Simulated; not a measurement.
# Cr2Se2, PBE with spin-orbit coupling: a self-consistent calculation at fixed positions

Program: an electronic-structure code (development build), plane waves with its own PAW datasets. The cell is a known structure type with other elements put in, at an estimated volume. It was generated, and needn't be a real material.

## Input

Lengths are in Å, energies in eV and positions fractional. Keys for the starting density, mixing and convergence are left out.

```yaml
crystal:
  lattice:
    - [0.0, 2.867128, 2.867128]
    - [5.734256, 0.0, 5.734256]
    - [2.867128, 2.867128, 0.0]
  atoms:
    - { symbol: Cr, position: [0.0, 0.0, 0.0], spin: 1.71, spin_axis: [0.0, 0.0, 1.0] }
    - { symbol: Se, position: [0.25, 0.125, 0.25] }
    - { symbol: Cr, position: [0.0, 0.5, 0.0], spin: 1.71, spin_axis: [0.86603, 0.0, -0.5] }
    - { symbol: Se, position: [0.25, 0.625, 0.25] }
kpoints:
  mp_grid: { grid: [5, 3, 5], shift: [0.5, 0.5, 0.5] }
magnetization:
  noncollinear: true
  spin_orbit: true
scf:
  occupations: { method: fermi_dirac }
hamiltonian:
  pseudopotentials: { kind: paw_fr }
  xc: pbe
basis:
  ecutwfc: 420
```

## Result

The moments were held by a constraint that the input above leaves out: spin_locking {"lock_directions": true}.

- Free energy: -17694.8118 eV per cell, -4423.7030 eV per atom (its zero depends on the PAW datasets)
- Energy extrapolated to zero smearing: -17694.7561 eV per cell
- Valence electrons: 60
- k-points at the start of the run: 75
- Spin: spinor wavefunctions
- Total spin moment of the cell: about (3.2, 0.0, 1.9) μB

Electrons near each atom are the smooth valence density's integral over a sphere (radii in Å: Cr 1.40, Se 1.40). The spheres may overlap, only waves up to 11 Å⁻¹ are summed, and the values aren't ionic charges. The spin moments are the program's own, under a smooth weight round each atom that overlaps its neighbours', so an atom can show some of a neighbour's spin and they needn't add up to the total.

| Atom | Electrons | Spin moment (x, y, z), μB |
|---|---|---|
| Cr 1 | 13.13 | 0.01, 0.00, 3.13 |
| Se 2 | 15.22 | 0.00, 0.00, -0.01 |
| Cr 3 | 13.13 | 2.71, 0.00, -1.55 |
| Se 4 | 15.22 | -0.01, 0.00, 0.01 |

Long-wave Fourier components of the smooth valence density, as the integral over the cell of the density times exp(-iG·r), in electrons:

| h k l | d, Å | Re | Im |
|---|---|---|---|
| 0 0 1 | 3.311 | 19.8 | -23.2 |
| 0 2 0 | 3.311 | 19.8 | -23.2 |
| 1 0 0 | 3.311 | 19.8 | -23.2 |
| 1 2 1 | 3.311 | 19.8 | 23.2 |
| 0 2 1 | 2.867 | -2.93 | -0.02 |
| 1 0 1 | 2.867 | -2.93 | 0.02 |
| 1 2 0 | 2.867 | -2.93 | -0.02 |
| 1 4 1 | 2.027 | 29.3 | 0.00 |
| 2 2 1 | 2.027 | 29.4 | 0.00 |
| 0 2 -1 | 2.027 | 29.3 | 0.00 |
| 1 0 -1 | 2.027 | 29.4 | 0.00 |
| 1 2 2 | 2.027 | 29.4 | 0.00 |
| 1 -2 0 | 2.027 | 29.3 | 0.00 |
| 0 2 2 | 1.729 | 11.2 | 13.2 |
